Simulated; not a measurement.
# Ni4Ta2, a composed functional: a self-consistent calculation at fixed positions

Program: an electronic-structure code (development build), plane waves with its own PAW datasets. The cell is strained, with displaced atoms. It was generated, and needn't be a real material.

## Input

Lengths are in Å, energies in eV and positions fractional. Keys for the starting density, mixing and convergence are left out.

```yaml
crystal:
  lattice:
    - [-1.53964, 1.576354, 3.898518]
    - [3.190447, -0.079144, 0.075932]
    - [-0.158288, 6.202008, -0.021896]
  atoms:
    - { symbol: Ni, position: [0.67694, 0.372793, 0.848521], spin: 2.0 }
    - { symbol: Ni, position: [0.605278, 0.305767, 0.36544], spin: 2.0 }
    - { symbol: Ni, position: [0.316349, 0.633239, 0.621979], spin: 2.0 }
    - { symbol: Ni, position: [0.293548, 0.641449, 0.171752], spin: 2.0 }
    - { symbol: Ta, position: [0.06319, 0.920166, 0.963337] }
    - { symbol: Ta, position: [0.951419, 0.008656, 0.536923] }
kpoints:
  mp_grid: { grid: [3, 4, 2], shift: [0, 0, 0] }
magnetization:
  spin_polarized: true
scf:
  occupations: { method: gaussian, width: 0.0363 }
hamiltonian:
  pseudopotentials: { kind: paw }
  xc:
    exchange: hjs_pbesol
    correlation: pbesol
    exx: { coeff: 0.152, omega: 0.215 }
basis:
  ecutwfc: 420
```

## Result

The hybrid ran on the mesh above. Its free energy and density were then corrected to a 5×6×3 mesh, by adding the change that a PBEsol run showed between the two meshes.

- Free energy: -42891.9411 eV per cell, -7148.6569 eV per atom (its zero depends on the PAW datasets)
- Valence electrons: 98
- k-points at the start of the run: 14
- Spin: collinear, with every site's spin moment under 0.01 μB

Electrons near each atom are the smooth valence density's integral over a sphere (radii in Å: Ni 1.38, Ta 1.40). The spheres may overlap, only waves up to 11 Å⁻¹ are summed, and the values aren't ionic charges.

| Atom | Electrons |
|---|---|
| Ni 1 | 18.32 |
| Ni 2 | 18.08 |
| Ni 3 | 18.62 |
| Ni 4 | 18.02 |
| Ta 5 | 11.40 |
| Ta 6 | 11.50 |

Long-wave Fourier components of the smooth valence density, as the integral over the cell of the density times exp(-iG·r), in electrons:

| h k l | d, Å | Re | Im |
|---|---|---|---|
| 0 0 1 | 5.776 | -5.51 | 2.80 |
| 1 0 1 | 3.996 | -0.92 | 5.65 |
| 1 0 0 | 3.938 | -13.0 | -6.31 |
| 0 1 0 | 3.003 | -19.8 | 0.91 |
| 1 -1 0 | 2.905 | -12.2 | -4.98 |
| 0 0 2 | 2.888 | -1.80 | 1.39 |
| 1 0 2 | 2.878 | -25.3 | -6.54 |
| 1 -1 1 | 2.822 | 1.01 | -4.52 |
| 1 0 -1 | 2.814 | 11.8 | -4.92 |
| 0 1 1 | 2.753 | -0.56 | 3.22 |
| 0 1 -1 | 2.584 | -0.64 | 3.80 |
| 1 -1 -1 | 2.416 | -3.30 | -11.5 |
| 1 -1 2 | 2.278 | 53.2 | 0.89 |
| 0 1 2 | 2.167 | 45.7 | 2.80 |

This state isn't known to be the ground state.
